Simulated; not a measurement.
# Cl4Se4Nb2, PBEsol: a self-consistent calculation at fixed positions

Program: an electronic-structure code (development build), plane waves with its own PAW datasets. The cell is a slab in vacuum. It was generated, and needn't be a real material.

## Input

Lengths are in Å, energies in eV and positions fractional. Keys for the starting density, mixing and convergence are left out.

```yaml
crystal:
  lattice:
    - [6.659571, 0.0, 0.0]
    - [-3.01103, -5.602248, 0.0]
    - [0.0, 0.0, 21.14381908]
  atoms:
    - { symbol: Cl, position: [0.572549, 0.37565, 0.56260878] }
    - { symbol: Cl, position: [0.721459, 0.349425, 0.43440063] }
    - { symbol: Se, position: [0.140788, 0.858536, 0.40200874] }
    - { symbol: Se, position: [0.146769, 0.854659, 0.59799126] }
    - { symbol: Cl, position: [0.745308, 0.975026, 0.5687183] }
    - { symbol: Cl, position: [0.573243, 0.759811, 0.43402829] }
    - { symbol: Se, position: [0.16072, 0.175297, 0.45429382] }
    - { symbol: Se, position: [0.151919, 0.549344, 0.54505419] }
    - { symbol: Nb, position: [0.413779, 0.990915, 0.49955993] }
    - { symbol: Nb, position: [0.883382, 0.736212, 0.50218294] }
kpoints:
  mp_grid: { grid: [3, 3, 1], shift: [0.5, 0.5, 0.0] }
magnetization:
  spin_polarized: false
scf:
  occupations: { method: cold, width: 0.2428 }
  lower_state_search: "off"
hamiltonian:
  pseudopotentials: { kind: paw }
  xc: pbesol
efield:
  axis: 3
  dipole_correction: true
  amplitude: -0.14
basis:
  ecutwfc: 420
```

## Result

- Free energy: -34940.2262 eV per cell, -3494.0226 eV per atom (its zero depends on the PAW datasets)
- Energy extrapolated to zero smearing: -34940.2262 eV per cell
- Valence electrons: 118
- k-points at the start of the run: 5
- Spin: not polarised

Electrons near each atom are the smooth valence density's integral over a sphere (radii in Å: Cl 1.28, Se 1.40, Nb 1.40). The spheres may overlap, only waves up to 11 Å⁻¹ are summed, and the values aren't ionic charges.

| Atom | Electrons |
|---|---|
| Cl 1 | 6.24 |
| Cl 2 | 6.21 |
| Se 3 | 15.14 |
| Se 4 | 15.17 |
| Cl 5 | 6.21 |
| Cl 6 | 6.21 |
| Se 7 | 15.12 |
| Se 8 | 15.09 |
| Nb 9 | 11.31 |
| Nb 10 | 11.33 |

Long-wave Fourier components of the smooth valence density, as the integral over the cell of the density times exp(-iG·r), in electrons:

| h k l | d, Å | Re | Im |
|---|---|---|---|
| 0 0 1 | 21.144 | -107 | 0.10 |
| 0 0 2 | 10.572 | 78.5 | -0.18 |
| 0 0 3 | 7.048 | -41.8 | 0.24 |
| 1 0 0 | 5.866 | 20.4 | -27.5 |
| 1 0 1 | 5.652 | -17.6 | 24.3 |
| 1 0 -1 | 5.652 | -17.3 | 23.3 |
| 0 1 0 | 5.602 | 18.5 | 22.7 |
| 1 -1 0 | 5.580 | -5.84 | -29.3 |
| 0 1 1 | 5.415 | -18.9 | -22.6 |
| 0 1 -1 | 5.415 | -12.0 | -15.2 |
| 1 -1 1 | 5.396 | 2.96 | 18.9 |
| 1 -1 -1 | 5.396 | 6.62 | 30.4 |
| 0 0 4 | 5.286 | 8.53 | -0.30 |
| 1 0 2 | 5.129 | 10.1 | -15.2 |

This state isn't known to be the ground state.
